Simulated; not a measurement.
# Ca7N2Tl3, PBE: a self-consistent calculation at fixed positions

Program: an electronic-structure code (development build), plane waves with its own PAW datasets. The cell is strained, with displaced atoms. It was generated, and needn't be a real material.

## Input

Lengths are in Å, energies in eV and positions fractional. Keys for the starting density, mixing and convergence are left out.

```yaml
crystal:
  lattice:
    - [4.97304, -0.088826, 0.057949]
    - [2.710944, -12.596084, 0.016128]
    - [-0.057712, -0.005064, -4.753853]
  atoms:
    - { symbol: Ca, position: [0.935529, 0.022416, 0.071371] }
    - { symbol: "N", position: [0.096138, 0.789098, 0.050888] }
    - { symbol: "N", position: [0.824205, 0.201764, 0.000147] }
    - { symbol: Ca, position: [0.405201, 0.210992, 0.033549] }
    - { symbol: Ca, position: [0.637439, 0.791409, 0.990002] }
    - { symbol: Ca, position: [0.230792, 0.597258, 0.995963] }
    - { symbol: Ca, position: [0.816404, 0.40339, 0.016593] }
    - { symbol: Tl, position: [0.290637, 0.409407, 0.591003] }
    - { symbol: Tl, position: [0.679615, 0.572855, 0.540698] }
    - { symbol: Tl, position: [0.509448, 0.980478, 0.547757] }
    - { symbol: Ca, position: [0.155553, 0.802204, 0.519657] }
    - { symbol: Ca, position: [0.87167, 0.207075, 0.484257] }
kpoints:
  mp_grid: { grid: [4, 2, 4], shift: [0.0, 0.0, 0.5] }
magnetization:
  spin_polarized: false
scf:
  occupations: { method: fermi_dirac }
  lower_state_search: "off"
hamiltonian:
  pseudopotentials: { kind: paw }
  xc: pbe
basis:
  ecutwfc: 420
```

## Result

- Free energy: -47824.2491 eV per cell, -3985.3541 eV per atom (its zero depends on the PAW datasets)
- Energy extrapolated to zero smearing: -47824.1733 eV per cell
- Valence electrons: 119
- k-points at the start of the run: 16
- Spin: not polarised

Electrons near each atom are the smooth valence density's integral over a sphere (radii in Å: Ca 1.40, N 1.02, Tl 1.40). The spheres may overlap, only waves up to 11 Å⁻¹ are summed, and the values aren't ionic charges.

| Atom | Electrons |
|---|---|
| Ca 1 | 8.54 |
| N 2 | 4.70 |
| N 3 | 4.82 |
| Ca 4 | 8.72 |
| Ca 5 | 8.54 |
| Ca 6 | 8.52 |
| Ca 7 | 8.50 |
| Tl 8 | 11.39 |
| Tl 9 | 11.38 |
| Tl 10 | 11.35 |
| Ca 11 | 8.59 |
| Ca 12 | 8.58 |

Long-wave Fourier components of the smooth valence density, as its integral over the cell times exp(-iG·r), in electrons:

| h k l | d, Å | Re | Im |
|---|---|---|---|
| 0 1 0 | 12.546 | -2.44 | -1.11 |
| 0 2 0 | 6.273 | -0.66 | 2.19 |
| 1 1 0 | 4.909 | 8.59 | 2.63 |
| 1 0 0 | 4.842 | -1.81 | 4.52 |
| 0 0 1 | 4.753 | 3.18 | 4.61 |
| 0 1 1 | 4.449 | 0.47 | -8.52 |
| 0 1 -1 | 4.441 | 3.90 | 5.24 |
| 1 2 0 | 4.341 | 0.17 | 2.39 |
| 1 -1 0 | 4.207 | -5.82 | 6.00 |
| 0 3 0 | 4.182 | -9.13 | 0.90 |
| 0 2 1 | 3.793 | -17.6 | 0.17 |
| 0 2 -1 | 3.783 | -9.09 | -9.38 |
| 1 3 0 | 3.596 | -11.0 | -11.1 |
| 1 -2 0 | 3.470 | -13.4 | 2.26 |

This state isn't known to be the ground state.
